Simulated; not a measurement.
# Si2CaZn2, a composed functional: a self-consistent calculation at fixed positions

Program: an electronic-structure code (development build), plane waves with its own PAW datasets. The cell is a known structure type with other elements put in, at an estimated volume. It was generated, and needn't be a real material.

## Input

Lengths are in Å, energies in eV and positions fractional. Keys for the starting density, mixing and convergence are left out.

```yaml
crystal:
  lattice:
    - [0.0, 4.110478, 0.0]
    - [4.110478, 0.0, 0.0]
    - [2.055239, 2.055239, -5.296756]
  atoms:
    - { symbol: Si, position: [0.386, 0.386, 0.228] }
    - { symbol: Si, position: [0.614, 0.614, 0.772] }
    - { symbol: Ca, position: [0.0, 0.0, 0.0] }
    - { symbol: Zn, position: [0.75, 0.25, 0.5] }
    - { symbol: Zn, position: [0.25, 0.75, 0.5] }
kpoints:
  mp_grid: { grid: [3, 3, 2], shift: [0, 0, 0] }
magnetization:
  spin_polarized: false
scf:
  occupations: { method: fermi_dirac }
hamiltonian:
  pseudopotentials: { kind: paw }
  xc:
    exchange: pbe
    correlation: pbe
    exx: { coeff: 0.245, omega: 0.151 }
basis:
  ecutwfc: 420
```

## Result

The hybrid ran on the mesh above. Its free energy and density were then corrected to a 5×5×4 mesh, by adding the change that a PBE run showed between the two meshes.

- Free energy: -9729.4174 eV per cell, -1945.8835 eV per atom (its zero depends on the PAW datasets)
- Valence electrons: 42
- k-points at the start of the run: 8
- Spin: not polarised

Electrons near each atom are the smooth valence density's integral over a sphere (radii in Å: Si 1.40, Ca 1.40, Zn 1.40). The spheres may overlap, only waves up to 11 Å⁻¹ are summed, and the values aren't ionic charges.

| Atom | Electrons |
|---|---|
| Si 1 | 3.50 |
| Si 2 | 3.50 |
| Ca 3 | 8.45 |
| Zn 4 | 11.43 |
| Zn 5 | 11.43 |

Long-wave Fourier components of the smooth valence density, as its integral over the cell times exp(-iG·r), in electrons:

| h k l | d, Å | Re | Im |
|---|---|---|---|
| 0 0 1 | 5.297 | -12.4 | 0.00 |
| 0 1 0 | 3.832 | 3.86 | 0.00 |
| 0 1 1 | 3.832 | 3.84 | 0.00 |
| 1 0 0 | 3.832 | 3.86 | 0.00 |
| 1 0 1 | 3.832 | 3.84 | 0.00 |
| 1 1 1 | 2.906 | -9.34 | 0.00 |
| 1 -1 0 | 2.906 | -9.34 | 0.00 |
| 0 1 2 | 2.679 | 5.91 | 0.00 |
| 0 1 -1 | 2.679 | 5.91 | 0.00 |
| 1 0 2 | 2.679 | 5.91 | 0.00 |
| 1 0 -1 | 2.679 | 5.91 | 0.00 |
| 0 0 2 | 2.648 | 19.2 | 0.00 |
| 1 1 0 | 2.548 | 20.2 | 0.00 |
| 1 1 2 | 2.548 | 20.2 | 0.00 |

This state isn't known to be the ground state.
